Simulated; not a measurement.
# Co12B6Sc, PBE: a self-consistent calculation at fixed positions

Program: an electronic-structure code (development build), plane waves with its own PAW datasets. The system is an isolated atom, molecule or cluster in a periodic box.

## Input

Lengths are in Å, energies in eV and positions fractional. Keys for the starting density, mixing and convergence are left out.

```yaml
crystal:
  lattice:
    - [12.650058, 0.0, 0.0]
    - [0.0, 12.803688, 0.0]
    - [0.0, 0.0, 13.036465]
  atoms:
    - { symbol: Co, position: [0.531222031, 0.458477586, 0.294512946] }
    - { symbol: Co, position: [0.696490902, 0.423033311, 0.44026258] }
    - { symbol: B, position: [0.573927454, 0.34562732, 0.380317569] }
    - { symbol: B, position: [0.642925718, 0.537911246, 0.355321317] }
    - { symbol: Co, position: [0.413801581, 0.344620491, 0.386603518] }
    - { symbol: Co, position: [0.582914197, 0.299867332, 0.527892638] }
    - { symbol: B, position: [0.429811783, 0.302944963, 0.523724696] }
    - { symbol: Co, position: [0.52504292, 0.637651614, 0.345209513] }
    - { symbol: Co, position: [0.687948343, 0.600289149, 0.487002912] }
    - { symbol: B, position: [0.573938146, 0.700132668, 0.474869995] }
    - { symbol: Co, position: [0.418613673, 0.697657404, 0.481404274] }
    - { symbol: Co, position: [0.309712642, 0.572918609, 0.562403343] }
    - { symbol: Co, position: [0.303509098, 0.397332816, 0.514294711] }
    - { symbol: Sc, position: [0.499227387, 0.503893157, 0.501228982] }
    - { symbol: Co, position: [0.584670761, 0.65234648, 0.626581402] }
    - { symbol: Co, position: [0.469195194, 0.536202848, 0.705487054] }
    - { symbol: Co, position: [0.471334341, 0.358441046, 0.666129707] }
    - { symbol: B, position: [0.355137791, 0.461315876, 0.650389302] }
    - { symbol: B, position: [0.423640403, 0.650646738, 0.621624702] }
kpoints:
  mp_grid: { grid: [1, 1, 1], shift: [0.0, 0.0, 0.0] }
magnetization:
  spin_polarized: false
scf:
  occupations: { method: fermi_dirac }
  lower_state_search: "off"
hamiltonian:
  pseudopotentials: { kind: paw }
  xc: pbe
basis:
  ecutwfc: 420
```

## Result

- Free energy: -64558.8490 eV per cell, -3397.8342 eV per atom (its zero depends on the PAW datasets)
- Energy extrapolated to zero smearing: -64558.0041 eV per cell
- Valence electrons: 233
- k-points at the start of the run: 1
- Spin: not polarised

Electrons near each atom are the smooth valence density's integral over a sphere (radii in Å: Co 1.39, B 1.15, Sc 1.40). The spheres may overlap, only waves up to 11 Å⁻¹ are summed, and the values aren't ionic charges.

| Atom | Electrons |
|---|---|
| Co 1 | 16.88 |
| Co 2 | 16.74 |
| B 3 | 2.94 |
| B 4 | 3.05 |
| Co 5 | 16.87 |
| Co 6 | 16.73 |
| B 7 | 3.01 |
| Co 8 | 16.80 |
| Co 9 | 16.86 |
| B 10 | 2.94 |
| Co 11 | 16.86 |
| Co 12 | 16.93 |
| Co 13 | 16.73 |
| Sc 14 | 9.76 |
| Co 15 | 16.68 |
| Co 16 | 16.99 |
| Co 17 | 16.68 |
| B 18 | 3.06 |
| B 19 | 3.09 |

Long-wave Fourier components of the smooth valence density, as its integral over the cell times exp(-iG·r), in electrons:

| h k l | d, Å | Re | Im |
|---|---|---|---|
| 0 0 1 | 13.037 | -172 | 3.14 |
| 0 1 0 | 12.804 | -161 | -1.39 |
| 1 0 0 | 12.650 | -171 | -0.48 |
| 0 1 1 | 9.135 | 109 | -1.17 |
| 0 1 -1 | 9.135 | 120 | 2.56 |
| 1 0 1 | 9.079 | 135 | -2.16 |
| 1 0 -1 | 9.079 | 101 | 3.13 |
| 1 1 0 | 8.999 | 107 | 0.47 |
| 1 -1 0 | 8.999 | 121 | 0.34 |
| 1 1 1 | 7.406 | -86.6 | 1.38 |
| 1 1 -1 | 7.406 | -53.0 | -0.87 |
| 1 -1 1 | 7.406 | -95.6 | 0.98 |
| 1 -1 -1 | 7.406 | -57.2 | -2.84 |
| 0 0 2 | 6.518 | 58.9 | -1.63 |

This state isn't known to be the ground state.
